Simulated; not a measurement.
# Ba2LaNbO6, a composed functional: a self-consistent calculation at fixed positions

Program: an electronic-structure code (development build), plane waves with its own PAW datasets. The cell is strained, with displaced atoms. It was generated, and needn't be a real material.

## Input

Lengths are in Å, energies in eV and positions fractional. Keys for the starting density, mixing and convergence are left out.

```yaml
crystal:
  lattice:
    - [1.776669, 3.031333, 4.91086]
    - [1.786369, -3.089369, 4.943173]
    - [3.499789, 0.020631, -4.904497]
  atoms:
    - { symbol: Ba, position: [0.233358, 0.275499, 0.789042] }
    - { symbol: Ba, position: [0.738865, 0.768724, 0.230813] }
    - { symbol: La, position: [3.8e-05, 0.962433, 0.984728] }
    - { symbol: Nb, position: [0.503399, 0.502459, 0.509864] }
    - { symbol: O, position: [0.281425, 0.296607, 0.384713] }
    - { symbol: O, position: [0.700523, 0.742045, 0.639861] }
    - { symbol: O, position: [0.269691, 0.748848, 0.715796] }
    - { symbol: O, position: [0.22027, 0.717021, 0.258043] }
    - { symbol: O, position: [0.723516, 0.234735, 0.259396] }
    - { symbol: O, position: [0.74107, 0.286419, 0.743025] }
kpoints:
  mp_grid: { grid: [4, 4, 4], shift: [0.5, 0.0, 0.0] }
magnetization:
  spin_polarized: false
scf:
  occupations: { method: gaussian, width: 0.0343 }
  lower_state_search: "off"
hamiltonian:
  pseudopotentials: { kind: paw }
  xc: { exchange: { slater: 0.53, rpbe: 0.47 }, correlation: pbesol }
basis:
  ecutwfc: 420
```

## Result

- Free energy: -25668.9427 eV per cell, -2566.8943 eV per atom (its zero depends on the PAW datasets)
- Energy extrapolated to zero smearing: -25668.9427 eV per cell
- Valence electrons: 80
- k-points at the start of the run: 32
- Spin: not polarised

Electrons near each atom are the smooth valence density's integral over a sphere (radii in Å: Ba 1.40, La 1.40, Nb 1.40, O 0.95). The spheres may overlap, only waves up to 11 Å⁻¹ are summed, and the values aren't ionic charges.

| Atom | Electrons |
|---|---|
| Ba 1 | 7.36 |
| Ba 2 | 7.37 |
| La 3 | 8.44 |
| Nb 4 | 12.37 |
| O 5 | 5.67 |
| O 6 | 5.70 |
| O 7 | 5.74 |
| O 8 | 5.70 |
| O 9 | 5.67 |
| O 10 | 5.68 |

Long-wave Fourier components of the smooth valence density, as its integral over the cell times exp(-iG·r), in electrons:

| h k l | d, Å | Re | Im |
|---|---|---|---|
| 0 1 0 | 5.012 | -6.69 | 2.12 |
| 1 0 0 | 4.971 | -5.85 | 0.12 |
| 0 0 1 | 4.959 | -9.88 | 1.56 |
| 1 1 -1 | 4.919 | -8.14 | 0.39 |
| 1 1 0 | 4.312 | 14.9 | 4.33 |
| 0 1 -1 | 4.308 | 13.3 | 1.60 |
| 1 0 -1 | 4.279 | 14.0 | 1.27 |
| 1 -1 0 | 3.060 | 8.62 | 1.25 |
| 0 1 1 | 3.056 | 12.2 | -0.74 |
| 1 2 -1 | 3.048 | 9.32 | 1.31 |
| 1 0 1 | 3.048 | 13.1 | -0.07 |
| 2 1 -1 | 3.019 | 8.54 | 2.49 |
| 1 1 -2 | 3.012 | 4.60 | 1.30 |
| 0 2 -1 | 2.611 | 5.54 | 0.57 |

This state isn't known to be the ground state.
